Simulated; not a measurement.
# Pd6Cm2, PBE: a self-consistent calculation at fixed positions

Program: an electronic-structure code (development build), plane waves with its own PAW datasets. The cell is strained, with displaced atoms. It was generated, and needn't be a real material.

## Input

Lengths are in Å, energies in eV and positions fractional. Keys for the starting density, mixing and convergence are left out.

```yaml
crystal:
  lattice:
    - [4.126466, -0.015093, -4.055876]
    - [0.043923, 4.232852, 0.059016]
    - [4.288286, 0.102939, 4.217696]
  atoms:
    - { symbol: Pd, position: [0.247391, 0.504377, 0.758366] }
    - { symbol: Pd, position: [0.733199, 0.480548, 0.267604] }
    - { symbol: Pd, position: [0.977955, 0.00786, 0.454884] }
    - { symbol: Pd, position: [0.44201, 0.948285, 0.970425] }
    - { symbol: Pd, position: [0.249293, 0.507428, 0.293468] }
    - { symbol: Pd, position: [0.743941, 0.516084, 0.74153] }
    - { symbol: Cm, position: [0.012702, 0.975203, 0.000322] }
    - { symbol: Cm, position: [0.505241, 0.025944, 0.515814] }
kpoints:
  mp_grid: { grid: [3, 4, 3], shift: [0.0, 0.0, 0.0] }
magnetization:
  spin_polarized: false
scf:
  occupations: { method: fermi_dirac }
  lower_state_search: "off"
hamiltonian:
  pseudopotentials: { kind: paw }
  xc: pbe
basis:
  ecutwfc: 420
```

## Result

- Free energy: -74221.0478 eV per cell, -9277.6310 eV per atom (its zero depends on the PAW datasets)
- Energy extrapolated to zero smearing: -74220.2792 eV per cell
- Valence electrons: 144
- k-points at the start of the run: 19
- Spin: not polarised

Electrons near each atom are the smooth valence density's integral over a sphere (radii in Å: Pd 1.40, Cm 1.40). The spheres may overlap, only waves up to 11 Å⁻¹ are summed, and the values aren't ionic charges.

| Atom | Electrons |
|---|---|
| Pd 1 | 17.34 |
| Pd 2 | 17.28 |
| Pd 3 | 17.33 |
| Pd 4 | 17.40 |
| Pd 5 | 17.29 |
| Pd 6 | 17.25 |
| Cm 7 | 15.65 |
| Cm 8 | 15.66 |

Long-wave Fourier components of the smooth valence density, as its integral over the cell times exp(-iG·r), in electrons:

| h k l | d, Å | Re | Im |
|---|---|---|---|
| 0 0 1 | 6.011 | -5.69 | 0.58 |
| 1 0 0 | 5.785 | -1.10 | -4.26 |
| 0 1 0 | 4.231 | -4.19 | 4.53 |
| 1 0 1 | 4.204 | 0.52 | -14.2 |
| 1 0 -1 | 4.133 | -3.19 | -0.98 |
| 0 1 1 | 3.517 | 1.19 | 7.32 |
| 1 -1 0 | 3.424 | -0.06 | -2.02 |
| 1 1 0 | 3.406 | 5.84 | -3.71 |
| 0 1 -1 | 3.405 | 7.93 | 8.83 |
| 1 1 1 | 3.013 | 0.07 | -19.8 |
| 0 0 2 | 3.006 | -4.79 | 17.2 |
| 1 -1 -1 | 2.998 | -3.87 | 0.25 |
| 1 -1 1 | 2.953 | -3.19 | -8.59 |
| 1 1 -1 | 2.917 | -2.83 | -0.47 |

This state isn't known to be the ground state.
